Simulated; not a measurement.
# I2C6N2H4, a composed functional: a self-consistent calculation at fixed positions

Program: an electronic-structure code (development build), plane waves with its own PAW datasets. The cell is a slab in vacuum. It was generated, and needn't be a real material.

## Input

Lengths are in Å, energies in eV and positions fractional. Keys for the starting density, mixing and convergence are left out.

```yaml
crystal:
  lattice:
    - [4.332283, 0.0, 0.0]
    - [-0.441859, 7.515655, 0.0]
    - [0.0, 0.0, 23.38355235]
  atoms:
    - { symbol: I, position: [0.703784, 0.167051, 0.43231697] }
    - { symbol: I, position: [0.857811, 0.3133, 0.63649663] }
    - { symbol: C, position: [0.911019, 0.380366, 0.39930339] }
    - { symbol: C, position: [0.990774, 0.529512, 0.36350337] }
    - { symbol: "N", position: [0.431544, 0.868905, 0.49819054] }
    - { symbol: "N", position: [0.132537, 0.626466, 0.56390013] }
    - { symbol: C, position: [0.463399, 0.685344, 0.48146696] }
    - { symbol: C, position: [0.148759, 0.78431, 0.57942992] }
    - { symbol: H, position: [0.574802, 0.651409, 0.44884668] }
    - { symbol: H, position: [0.990829, 0.832167, 0.61471921] }
    - { symbol: C, position: [0.298578, 0.56736, 0.52453052] }
    - { symbol: C, position: [0.262871, 0.902712, 0.54589936] }
    - { symbol: H, position: [0.323168, 0.436093, 0.50980748] }
    - { symbol: H, position: [0.268751, 0.047877, 0.55211572] }
kpoints:
  mp_grid: { grid: [4, 3, 1], shift: [0.5, 0.5, 0.0] }
magnetization:
  spin_polarized: false
scf:
  occupations: { method: fermi_dirac, width: 0.0249 }
  lower_state_search: "off"
hamiltonian:
  pseudopotentials: { kind: paw }
  xc: { exchange: pbe, correlation: lyp }
efield:
  axis: 3
  dipole_correction: true
  amplitude: 0.298
basis:
  ecutwfc: 420
```

## Result

- Free energy: -17345.9325 eV per cell, -1238.9952 eV per atom (its zero depends on the PAW datasets)
- Energy extrapolated to zero smearing: -17345.8996 eV per cell
- Valence electrons: 72
- k-points at the start of the run: 6
- Spin: not polarised

Electrons near each atom are the smooth valence density's integral over a sphere (radii in Å: I 1.40, C 1.06, N 1.02, H 0.66). The spheres may overlap, only waves up to 11 Å⁻¹ are summed, and the values aren't ionic charges.

| Atom | Electrons |
|---|---|
| I 1 | 15.14 |
| I 2 | 14.90 |
| C 3 | 3.97 |
| C 4 | 3.54 |
| N 5 | 5.24 |
| N 6 | 5.75 |
| C 7 | 4.53 |
| C 8 | 5.33 |
| H 9 | 1.06 |
| H 10 | 0.81 |
| C 11 | 4.90 |
| C 12 | 5.02 |
| H 13 | 0.91 |
| H 14 | 0.86 |

Long-wave Fourier components of the smooth valence density, as its integral over the cell times exp(-iG·r), in electrons:

| h k l | d, Å | Re | Im |
|---|---|---|---|
| 0 0 1 | 23.384 | -60.3 | 6.10 |
| 0 0 2 | 11.692 | 32.3 | -6.40 |
| 0 0 3 | 7.795 | -4.09 | 0.13 |
| 0 1 0 | 7.516 | -5.83 | -11.3 |
| 0 1 1 | 7.155 | 3.49 | 2.83 |
| 0 1 -1 | 7.155 | 1.76 | 8.97 |
| 0 1 2 | 6.322 | 7.92 | 11.3 |
| 0 1 -2 | 6.322 | 0.76 | 1.33 |
| 0 0 4 | 5.846 | -11.3 | 7.90 |
| 0 1 3 | 5.410 | -22.5 | -22.4 |
| 0 1 -3 | 5.410 | 3.90 | -11.6 |
| 0 0 5 | 4.677 | 11.8 | -11.5 |
| 0 1 4 | 4.614 | 30.4 | 24.3 |
| 0 1 -4 | 4.614 | -13.9 | 14.8 |

This state isn't known to be the ground state.
